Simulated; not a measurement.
# Cs2F12Bi2, r2SCAN: a self-consistent calculation at fixed positions

Program: an electronic-structure code (development build), plane waves with its own PAW datasets. The cell is a slab in vacuum. It was generated, and needn't be a real material.

## Input

Lengths are in Å, energies in eV and positions fractional. Keys for the starting density, mixing and convergence are left out.

```yaml
crystal:
  lattice:
    - [5.626627, 0.0, 0.0]
    - [-0.689475, 7.214847, 0.0]
    - [0.0, 0.0, 18.068564]
  atoms:
    - { symbol: Cs, position: [0.507976, 0.424578, 0.041262] }
    - { symbol: Cs, position: [0.541442, 0.932008, 0.260181] }
    - { symbol: F, position: [0.737634, 0.866536, 0.103342] }
    - { symbol: F, position: [0.7398, 0.431899, 0.316135] }
    - { symbol: F, position: [0.097397, 0.658561, 0.056413] }
    - { symbol: F, position: [0.12232, 0.23085, 0.268244] }
    - { symbol: F, position: [0.784751, 0.364578, 0.172159] }
    - { symbol: F, position: [0.821633, 0.916919, 0.387038] }
    - { symbol: F, position: [0.283524, 0.516573, 0.189094] }
    - { symbol: F, position: [0.314416, 0.061128, 0.40363] }
    - { symbol: F, position: [0.907412, 0.146547, 0.036419] }
    - { symbol: F, position: [0.932332, 0.693172, 0.223089] }
    - { symbol: F, position: [0.186851, 0.019786, 0.126749] }
    - { symbol: F, position: [0.215767, 0.598045, 0.328928] }
    - { symbol: Bi, position: [0.999518, 0.900094, 0.03589] }
    - { symbol: Bi, position: [0.043698, 0.483192, 0.263878] }
kpoints:
  mp_grid: { grid: [3, 3, 1], shift: [0.0, 0.5, 0.0] }
magnetization:
  spin_polarized: false
scf:
  occupations: { method: gaussian, width: 0.2571 }
  lower_state_search: "off"
hamiltonian:
  pseudopotentials: { kind: paw }
  xc: r2scan
basis:
  ecutwfc: 500
```

## Result

- Free energy: -45903.4509 eV per cell, -2868.9657 eV per atom (its zero depends on the PAW datasets)
- Energy extrapolated to zero smearing: -45903.2095 eV per cell
- Valence electrons: 132
- k-points at the start of the run: 5
- Spin: not polarised

Electrons near each atom are the smooth valence density's integral over a sphere (radii in Å: Cs 1.40, F 0.96, Bi 1.40). The spheres may overlap, only waves up to 11 Å⁻¹ are summed, and the values aren't ionic charges.

| Atom | Electrons |
|---|---|
| Cs 1 | 6.67 |
| Cs 2 | 6.67 |
| F 3 | 6.78 |
| F 4 | 6.72 |
| F 5 | 6.77 |
| F 6 | 6.74 |
| F 7 | 6.62 |
| F 8 | 6.41 |
| F 9 | 6.79 |
| F 10 | 6.38 |
| F 11 | 6.79 |
| F 12 | 6.82 |
| F 13 | 6.69 |
| F 14 | 6.96 |
| Bi 15 | 13.41 |
| Bi 16 | 14.35 |

Long-wave Fourier components of the smooth valence density, as its integral over the cell times exp(-iG·r), in electrons:

| h k l | d, Å | Re | Im |
|---|---|---|---|
| 0 0 1 | 18.069 | 33.3 | -89.5 |
| 0 0 2 | 9.034 | -15.8 | -14.9 |
| 0 1 0 | 7.215 | -2.68 | 7.42 |
| 0 1 1 | 6.700 | 6.74 | 19.0 |
| 0 1 -1 | 6.700 | 1.02 | -6.92 |
| 0 0 3 | 6.023 | 23.6 | -9.06 |
| 0 1 2 | 5.638 | 34.5 | 4.09 |
| 0 1 -2 | 5.638 | 25.6 | 6.82 |
| 1 0 0 | 5.601 | 35.9 | -2.63 |
| 1 0 1 | 5.350 | 13.3 | -18.7 |
| 1 0 -1 | 5.350 | 20.5 | 26.4 |
| 1 0 2 | 4.760 | 1.02 | -3.91 |
| 1 0 -2 | 4.760 | -4.73 | 13.3 |
| 1 -1 0 | 4.644 | 0.03 | -2.11 |

This state isn't known to be the ground state.
